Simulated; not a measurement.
# Zr4C2S2, PBEsol: a self-consistent calculation at fixed positions

Program: an electronic-structure code (development build), plane waves with its own PAW datasets. The cell matches entry 9008972 of the Crystallography Open Database, at 0.994 times its volume per atom.

## Input

Lengths are in Å, energies in eV and positions fractional. Keys for the starting density, mixing and convergence are left out.

```yaml
crystal:
  lattice:
    - [1.694582, 2.9351, 0.0]
    - [-1.694582, 2.9351, 0.0]
    - [0.0, 0.0, 12.085622]
  atoms:
    - { symbol: Zr, position: [0.33333, 0.33334, 0.099] }
    - { symbol: Zr, position: [0.66666, 0.66667, 0.599] }
    - { symbol: Zr, position: [0.33333, 0.33334, 0.401] }
    - { symbol: Zr, position: [0.66667, 0.66667, 0.901] }
    - { symbol: C, position: [0.0, 0.0, 0.0] }
    - { symbol: C, position: [0.0, 0.0, 0.5] }
    - { symbol: S, position: [0.66667, 0.66666, 0.25] }
    - { symbol: S, position: [0.33334, 0.33333, 0.75] }
kpoints:
  mp_grid: { grid: [6, 6, 2], shift: [0.0, 0.0, 0.5] }
magnetization:
  spin_polarized: false
scf:
  occupations: { method: fermi_dirac }
  lower_state_search: "off"
hamiltonian:
  pseudopotentials: { kind: paw }
  xc: pbesol
basis:
  ecutwfc: 420
```

## Result

- Free energy: -18789.6631 eV per cell, -2348.7079 eV per atom (its zero depends on the PAW datasets)
- Energy extrapolated to zero smearing: -18789.6402 eV per cell
- Valence electrons: 68
- k-points at the start of the run: 7
- Spin: not polarised

Electrons near each atom are the smooth valence density's integral over a sphere (radii in Å: Zr 1.40, C 1.06, S 1.32). The spheres may overlap, only waves up to 11 Å⁻¹ are summed, and the values aren't ionic charges.

| Atom | Electrons |
|---|---|
| Zr 1 | 10.31 |
| Zr 2 | 10.31 |
| Zr 3 | 10.31 |
| Zr 4 | 10.31 |
| C 5 | 3.91 |
| C 6 | 3.91 |
| S 7 | 5.54 |
| S 8 | 5.54 |

Long-wave Fourier components of the smooth valence density, as its integral over the cell times exp(-iG·r), in electrons:

| h k l | d, Å | Re | Im |
|---|---|---|---|
| 0 0 2 | 6.043 | 10.1 | 0.00 |
| 0 0 4 | 3.021 | -8.59 | 0.00 |
| 0 1 0 | 2.935 | -9.32 | 0.00 |
| 1 0 0 | 2.935 | -9.32 | 0.00 |
| 1 1 0 | 2.935 | -9.32 | 0.00 |
| 0 1 1 | 2.852 | -7.09 | 0.00 |
| 0 1 -1 | 2.852 | 7.09 | 0.00 |
| 1 0 1 | 2.852 | -7.09 | 0.00 |
| 1 0 -1 | 2.852 | 7.09 | 0.00 |
| 1 1 1 | 2.852 | 7.09 | 0.00 |
| 1 1 -1 | 2.852 | -7.09 | 0.00 |
| 0 1 2 | 2.640 | 2.90 | 0.00 |
| 0 1 -2 | 2.640 | 2.90 | 0.00 |
| 1 0 2 | 2.640 | 2.90 | 0.00 |

This state isn't known to be the ground state.
